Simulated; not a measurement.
# Se6Yb2Pr2, a composed functional +U: a self-consistent calculation at fixed positions

Program: an electronic-structure code (development build), plane waves with its own PAW datasets. The cell is a known structure type with other elements put in, at an estimated volume. It was generated, and needn't be a real material.

## Input

Lengths are in Å, energies in eV and positions fractional. Keys for the starting density, mixing and convergence are left out.

```yaml
crystal:
  lattice:
    - [3.957505, 0.0, 0.0]
    - [1.978752, -6.451776, 0.0]
    - [0.0, 0.0, -9.750603]
  atoms:
    - { symbol: Se, position: [0.088, 0.824, 0.75] }
    - { symbol: Se, position: [0.912, 0.176, 0.25] }
    - { symbol: Yb, position: [0.0, 0.0, 0.0] }
    - { symbol: Yb, position: [0.0, 0.0, 0.5] }
    - { symbol: Se, position: [0.35551, 0.28898, 0.9366] }
    - { symbol: Se, position: [0.64449, 0.71102, 0.4366] }
    - { symbol: Se, position: [0.64449, 0.71102, 0.0634] }
    - { symbol: Se, position: [0.35551, 0.28898, 0.5634] }
    - { symbol: Pr, position: [0.74853, 0.50294, 0.75] }
    - { symbol: Pr, position: [0.25147, 0.49706, 0.25] }
kpoints:
  mp_grid: { grid: [5, 3, 2], shift: [0.0, 0.0, 0.0] }
magnetization:
  spin_polarized: false
scf:
  occupations: { method: fermi_dirac }
hamiltonian:
  pseudopotentials: { kind: paw }
  xc:
    exchange: { pbe: { weight: 1.0, kappa: 0.663, mu: 0.2704 } }
    correlation: pbesol
  hubbard:
    projectors: atomic
    sites:
      - { species: Pr, l: f, u_eff: 2.88 }
      - { species: Yb, l: f, u_eff: 6.45 }
basis:
  ecutwfc: 420
```

## Result

- Free energy: -74718.7143 eV per cell, -7471.8714 eV per atom (its zero depends on the PAW datasets)
- Energy extrapolated to zero smearing: -74718.6023 eV per cell
- Valence electrons: 170
- k-points at the start of the run: 16 (the crystal's symmetry wasn't imposed)
- Spin: not polarised

Electrons near each atom are the smooth valence density's integral over a sphere (radii in Å: Se 1.40, Yb 1.40, Pr 1.40). The spheres may overlap, only waves up to 11 Å⁻¹ are summed, and the values aren't ionic charges.

| Atom | Electrons |
|---|---|
| Se 1 | 15.23 |
| Se 2 | 15.23 |
| Yb 3 | 22.26 |
| Yb 4 | 22.26 |
| Se 5 | 15.12 |
| Se 6 | 15.12 |
| Se 7 | 15.12 |
| Se 8 | 15.12 |
| Pr 9 | 10.35 |
| Pr 10 | 10.35 |

Eigenvalues of the Hubbard occupation matrices (for one spin):

- Yb 3 4f: 0.96 0.98 0.98 1.00 1.00 1.00 1.00
- Yb 4 4f: 0.96 0.98 0.98 1.00 1.00 1.00 1.00
- Pr 9 4f: 0.01 0.02 0.02 0.03 0.04 0.04 0.96
- Pr 10 4f: 0.01 0.02 0.02 0.03 0.04 0.04 0.96

Long-wave Fourier components of the smooth valence density, as its integral over the cell times exp(-iG·r), in electrons:

| h k l | d, Å | Re | Im |
|---|---|---|---|
| 0 1 0 | 6.452 | 21.5 | 0.00 |
| 0 1 1 | 5.381 | -4.38 | 0.00 |
| 0 1 -1 | 5.381 | 4.38 | 0.00 |
| 0 0 2 | 4.875 | 33.5 | 0.00 |
| 0 1 2 | 3.890 | 32.7 | 0.00 |
| 0 1 -2 | 3.890 | 32.7 | 0.00 |
| 1 0 0 | 3.784 | 27.5 | 0.00 |
| 1 1 0 | 3.784 | 27.5 | 0.00 |
| 1 0 1 | 3.527 | 13.9 | 0.00 |
| 1 0 -1 | 3.527 | -13.9 | 0.00 |
| 1 1 1 | 3.527 | -13.9 | 0.00 |
| 1 1 -1 | 3.527 | 13.9 | 0.00 |
| 0 2 0 | 3.226 | -7.42 | 0.00 |
| 0 2 1 | 3.063 | -25.5 | 0.00 |

This state isn't known to be the ground state.
